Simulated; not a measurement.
# ZrNi3, HSE06: a self-consistent calculation at fixed positions

Program: an electronic-structure code (development build), plane waves with its own PAW datasets. The cell is a known structure type with other elements put in, then strained and with its atoms displaced. It was generated, and needn't be a real material.

## Input

Lengths are in Å, energies in eV and positions fractional. Keys for the starting density, mixing and convergence are left out.

```yaml
crystal:
  lattice:
    - [3.681772, -0.072382, -0.095463]
    - [-0.072382, 3.668903, 0.028704]
    - [-0.095463, 0.028704, 3.718808]
  atoms:
    - { symbol: Zr, position: [0.008827, 0.001231, 0.011456] }
    - { symbol: Ni, position: [0.981336, 0.491444, 0.512307] }
    - { symbol: Ni, position: [0.471696, 0.989036, 0.486584] }
    - { symbol: Ni, position: [0.537672, 0.535418, 0.984992] }
kpoints:
  mp_grid: { grid: [3, 3, 3], shift: [0, 0, 0] }
magnetization:
  spin_polarized: false
scf:
  occupations: { method: fermi_dirac }
hamiltonian:
  pseudopotentials: { kind: paw }
  xc: hse06
basis:
  ecutwfc: 420
```

## Result

The hybrid ran on the mesh above. Its free energy and density were then corrected to a 5×5×5 mesh, by adding the change that a PBE run showed between the two meshes.

- Free energy: -21700.2569 eV per cell, -5425.0642 eV per atom (its zero depends on the PAW datasets)
- Valence electrons: 66
- k-points at the start of the run: 14
- Spin: not polarised

Electrons near each atom are the smooth valence density's integral over a sphere (radii in Å: Zr 1.40, Ni 1.38). The spheres may overlap, only waves up to 11 Å⁻¹ are summed, and the values aren't ionic charges.

| Atom | Electrons |
|---|---|
| Zr 1 | 10.39 |
| Ni 2 | 18.04 |
| Ni 3 | 18.07 |
| Ni 4 | 18.08 |

Long-wave Fourier components of the smooth valence density, as its integral over the cell times exp(-iG·r), in electrons:

| h k l | d, Å | Re | Im |
|---|---|---|---|
| 0 0 1 | 3.715 | -7.64 | 0.77 |
| 1 0 0 | 3.676 | -7.12 | 2.20 |
| 0 1 0 | 3.667 | -7.31 | 3.47 |
| 1 0 -1 | 2.682 | -6.91 | 3.02 |
| 1 -1 0 | 2.648 | -7.70 | -2.64 |
| 0 1 1 | 2.628 | -7.55 | -0.99 |
| 0 1 -1 | 2.591 | -7.26 | 6.14 |
| 1 0 1 | 2.549 | -8.09 | 3.98 |
| 1 1 0 | 2.547 | -8.51 | -11.1 |
| 1 -1 -1 | 2.206 | 37.6 | 0.74 |
| 1 1 -1 | 2.126 | 34.5 | -1.29 |
| 1 -1 1 | 2.110 | 36.1 | 2.42 |
| 1 1 1 | 2.076 | 34.4 | 0.20 |
| 0 0 2 | 1.857 | 31.7 | 1.61 |

This state isn't known to be the ground state.
